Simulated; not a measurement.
# Te2, r2SCAN: a self-consistent calculation at fixed positions

Program: an electronic-structure code (development build), plane waves with its own PAW datasets. The system is an isolated atom, molecule or cluster in a periodic box.

## Input

Lengths are in Å, energies in eV and positions fractional. Keys for the starting density, mixing and convergence are left out.

```yaml
crystal:
  lattice:
    - [12.153735, 0.0, 0.0]
    - [0.0, 10.74928, 0.0]
    - [0.0, 0.0, 14.71402]
  atoms:
    - { symbol: Te, position: [0.316741, 0.042939, 0.735428] }
    - { symbol: Te, position: [0.181686, 0.082366, 0.539538] }
kpoints:
  mp_grid: { grid: [1, 1, 1], shift: [0.0, 0.0, 0.0] }
magnetization:
  spin_polarized: false
scf:
  occupations: { method: fermi_dirac, width: 0.1064 }
  lower_state_search: "off"
hamiltonian:
  pseudopotentials: { kind: paw }
  xc: r2scan
basis:
  ecutwfc: 500
```

## Result

- Free energy: -13986.0039 eV per cell, -6993.0020 eV per atom (its zero depends on the PAW datasets)
- Energy extrapolated to zero smearing: -13985.8541 eV per cell
- Valence electrons: 32
- k-points at the start of the run: 1
- Spin: not polarised

Electrons near each atom are the smooth valence density's integral over a sphere (radii in Å: Te 1.40). The spheres may overlap, only waves up to 11 Å⁻¹ are summed, and the values aren't ionic charges.

| Atom | Electrons |
|---|---|
| Te 1 | 13.78 |
| Te 2 | 13.78 |

Long-wave Fourier components of the smooth valence density, as its integral over the cell times exp(-iG·r), in electrons:

| h k l | d, Å | Re | Im |
|---|---|---|---|
| 0 0 1 | 14.714 | -16.5 | 19.4 |
| 1 0 0 | 12.154 | 0.14 | -28.0 |
| 0 1 0 | 10.749 | 27.8 | -11.5 |
| 1 0 1 | 9.370 | 11.6 | 10.0 |
| 1 0 -1 | 9.370 | -22.4 | 18.9 |
| 0 1 1 | 8.680 | -8.03 | 24.8 |
| 0 1 -1 | 8.680 | -19.5 | -9.93 |
| 1 1 0 | 8.052 | -10.6 | -25.8 |
| 1 -1 0 | 8.052 | 9.68 | -23.0 |
| 0 0 2 | 7.357 | -1.52 | -9.61 |
| 1 1 1 | 7.063 | 16.5 | 5.45 |
| 1 1 -1 | 7.063 | -12.3 | 24.0 |
| 1 -1 1 | 7.063 | 5.12 | 10.2 |
| 1 -1 -1 | 7.063 | -27.0 | 8.59 |

This state isn't known to be the ground state.
